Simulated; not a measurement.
# Cu5Zr, a composed functional: a self-consistent calculation at fixed positions

Program: an electronic-structure code (development build), plane waves with its own PAW datasets. The cell matches entry 1524372 of the Crystallography Open Database, at 1.002 times its volume per atom.

## Input

Lengths are in Å, energies in eV and positions fractional. Keys for the starting density, mixing and convergence are left out.

```yaml
crystal:
  lattice:
    - [0.0, 3.436685, 3.436685]
    - [3.436685, 0.0, 3.436685]
    - [3.436685, 3.436685, 0.0]
  atoms:
    - { symbol: Cu, position: [0.25, 0.25, 0.25] }
    - { symbol: Cu, position: [0.625, 0.625, 0.625] }
    - { symbol: Cu, position: [0.125, 0.625, 0.625] }
    - { symbol: Cu, position: [0.625, 0.625, 0.125] }
    - { symbol: Cu, position: [0.625, 0.125, 0.625] }
    - { symbol: Zr, position: [0.0, 0.0, 0.0] }
kpoints:
  mp_grid: { grid: [5, 5, 5], shift: [0.0, 0.0, 0.0] }
magnetization:
  spin_polarized: false
scf:
  occupations: { method: fermi_dirac, width: 0.0104 }
  lower_state_search: "off"
hamiltonian:
  pseudopotentials: { kind: paw }
  xc: { exchange: r2scan, correlation: pbe }
basis:
  ecutwfc: 500
```

## Result

- Free energy: -37348.2988 eV per cell, -6224.7165 eV per atom (its zero depends on the PAW datasets)
- Energy extrapolated to zero smearing: -37348.2971 eV per cell
- Valence electrons: 107
- k-points at the start of the run: 10
- Spin: not polarised

Electrons near each atom are the smooth valence density's integral over a sphere (radii in Å: Cu 1.40, Zr 1.40). The spheres may overlap, only waves up to 11 Å⁻¹ are summed, and the values aren't ionic charges.

| Atom | Electrons |
|---|---|
| Cu 1 | 18.37 |
| Cu 2 | 19.00 |
| Cu 3 | 19.00 |
| Cu 4 | 19.00 |
| Cu 5 | 19.00 |
| Zr 6 | 9.82 |

Long-wave Fourier components of the smooth valence density, as its integral over the cell times exp(-iG·r), in electrons:

| h k l | d, Å | Re | Im |
|---|---|---|---|
| 0 1 0 | 3.968 | -15.2 | 6.71 |
| 1 0 0 | 3.968 | -15.2 | 6.71 |
| 1 1 1 | 3.968 | -15.2 | -6.71 |
| 0 0 1 | 3.968 | -15.2 | 6.71 |
| 0 1 1 | 3.437 | -8.70 | 0.00 |
| 1 0 1 | 3.437 | -8.70 | 0.00 |
| 1 1 0 | 3.437 | -8.70 | 0.00 |
| 1 2 1 | 2.430 | 17.4 | 0.00 |
| 2 1 1 | 2.430 | 17.4 | 0.00 |
| 0 1 -1 | 2.430 | 17.4 | 0.00 |
| 1 0 -1 | 2.430 | 17.4 | 0.00 |
| 1 1 2 | 2.430 | 17.4 | 0.00 |
| 1 -1 0 | 2.430 | 17.4 | 0.00 |
| 1 2 2 | 2.072 | 19.9 | -28.2 |

This state isn't known to be the ground state.
